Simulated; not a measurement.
# Sb2Cs2Fe2, PBE: a self-consistent calculation at fixed positions

Program: an electronic-structure code (development build), plane waves with its own PAW datasets. The cell is a known structure type with other elements put in, then strained and with its atoms displaced. It was generated, and needn't be a real material.

## Input

Lengths are in Å, energies in eV and positions fractional. Keys for the starting density, mixing and convergence are left out.

```yaml
crystal:
  lattice:
    - [4.778951, 0.133071, 0.061068]
    - [0.133071, 4.701847, 0.158477]
    - [0.109215, 0.283423, 8.303195]
  atoms:
    - { symbol: Sb, position: [0.037309, 0.531186, 0.211049] }
    - { symbol: Sb, position: [0.476235, 0.002317, 0.809991] }
    - { symbol: Cs, position: [0.016102, 0.53212, 0.612009] }
    - { symbol: Cs, position: [0.480703, 0.009044, 0.343973] }
    - { symbol: Fe, position: [0.022864, 0.999824, 0.024786] }
    - { symbol: Fe, position: [0.509173, 0.499613, 0.013577] }
kpoints:
  mp_grid: { grid: [4, 4, 2], shift: [0.5, 0.5, 0.5] }
magnetization:
  spin_polarized: false
scf:
  occupations: { method: fermi_dirac }
  lower_state_search: "off"
hamiltonian:
  pseudopotentials: { kind: paw }
  xc: pbe
basis:
  ecutwfc: 420
```

## Result

- Free energy: -33268.1224 eV per cell, -5544.6871 eV per atom (its zero depends on the PAW datasets)
- Energy extrapolated to zero smearing: -33267.9621 eV per cell
- Valence electrons: 80
- k-points at the start of the run: 16
- Spin: not polarised

Electrons near each atom are the smooth valence density's integral over a sphere (radii in Å: Sb 1.40, Cs 1.40, Fe 1.40). The spheres may overlap, only waves up to 11 Å⁻¹ are summed, and the values aren't ionic charges.

| Atom | Electrons |
|---|---|
| Sb 1 | 13.19 |
| Sb 2 | 13.06 |
| Cs 3 | 6.72 |
| Cs 4 | 6.74 |
| Fe 5 | 15.18 |
| Fe 6 | 15.12 |

Long-wave Fourier components of the smooth valence density, as its integral over the cell times exp(-iG·r), in electrons:

| h k l | d, Å | Re | Im |
|---|---|---|---|
| 0 0 1 | 8.287 | 28.8 | -5.63 |
| 1 0 0 | 4.772 | -0.29 | -6.99 |
| 0 1 0 | 4.688 | 0.32 | 2.93 |
| 0 1 1 | 4.203 | 3.67 | 12.8 |
| 1 0 1 | 4.178 | -4.03 | -16.2 |
| 0 0 2 | 4.144 | 6.48 | -4.17 |
| 1 0 -1 | 4.095 | -1.24 | 12.8 |
| 0 1 -1 | 3.969 | 0.79 | -12.8 |
| 1 1 0 | 3.440 | -1.91 | 1.30 |
| 1 -1 0 | 3.256 | -2.08 | -4.59 |
| 1 1 1 | 3.254 | 26.4 | -5.01 |
| 0 1 2 | 3.213 | 0.90 | 14.1 |
| 1 0 2 | 3.165 | -0.46 | -16.2 |
| 1 1 -1 | 3.106 | 18.1 | 0.06 |

This state isn't known to be the ground state.
